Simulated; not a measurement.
# Si2S2Zr2, a composed functional: a self-consistent calculation at fixed positions

Program: an electronic-structure code (development build), plane waves with its own PAW datasets. The cell is a known structure type with other elements put in, then strained and with its atoms displaced. It was generated, and needn't be a real material.

## Input

Lengths are in Å, energies in eV and positions fractional. Keys for the starting density, mixing and convergence are left out.

```yaml
crystal:
  lattice:
    - [3.536117, 0.035889, -0.056909]
    - [0.035889, 3.546224, 0.028189]
    - [-0.131281, 0.065028, 8.191969]
  atoms:
    - { symbol: Si, position: [0.94504, 0.984828, 0.989437] }
    - { symbol: Si, position: [0.509541, 0.494109, 0.000345] }
    - { symbol: S, position: [0.4548, 0.98229, 0.625006] }
    - { symbol: S, position: [0.985986, 0.470149, 0.378356] }
    - { symbol: Zr, position: [0.512534, 0.958883, 0.25886] }
    - { symbol: Zr, position: [0.033383, 0.471535, 0.733579] }
kpoints:
  mp_grid: { grid: [5, 5, 3], shift: [0.5, 0.5, 0.0] }
magnetization:
  spin_polarized: false
scf:
  occupations: { method: fermi_dirac, width: 0.023 }
  lower_state_search: "off"
hamiltonian:
  pseudopotentials: { kind: paw }
  xc: { exchange: r2scan, correlation: pbe }
basis:
  ecutwfc: 500
```

## Result

- Free energy: -11486.9426 eV per cell, -1914.4904 eV per atom (its zero depends on the PAW datasets)
- Energy extrapolated to zero smearing: -11486.9416 eV per cell
- Valence electrons: 44
- k-points at the start of the run: 38
- Spin: not polarised

Electrons near each atom are the smooth valence density's integral over a sphere (radii in Å: Si 1.40, S 1.32, Zr 1.40). The spheres may overlap, only waves up to 11 Å⁻¹ are summed, and the values aren't ionic charges.

| Atom | Electrons |
|---|---|
| Si 1 | 3.73 |
| Si 2 | 3.75 |
| S 3 | 5.55 |
| S 4 | 5.51 |
| Zr 5 | 10.02 |
| Zr 6 | 10.10 |

Long-wave Fourier components of the smooth valence density, as its integral over the cell times exp(-iG·r), in electrons:

| h k l | d, Å | Re | Im |
|---|---|---|---|
| 0 0 1 | 8.188 | -2.57 | 0.26 |
| 0 0 2 | 4.094 | -11.3 | -0.49 |
| 0 1 0 | 3.545 | -0.10 | 0.39 |
| 1 0 0 | 3.534 | -0.08 | -0.91 |
| 1 0 -1 | 3.284 | -3.19 | -7.58 |
| 0 1 1 | 3.273 | 2.49 | -7.99 |
| 0 1 -1 | 3.234 | -1.83 | 8.46 |
| 1 0 1 | 3.207 | 2.13 | 9.55 |
| 0 0 3 | 2.729 | 6.79 | 0.21 |
| 1 0 -2 | 2.719 | 1.34 | -1.91 |
| 0 1 2 | 2.702 | 0.25 | -3.13 |
| 0 1 -2 | 2.659 | -0.40 | 2.26 |
| 1 0 2 | 2.633 | -0.89 | 3.63 |
| 1 1 0 | 2.529 | -11.7 | -1.67 |

This state isn't known to be the ground state.
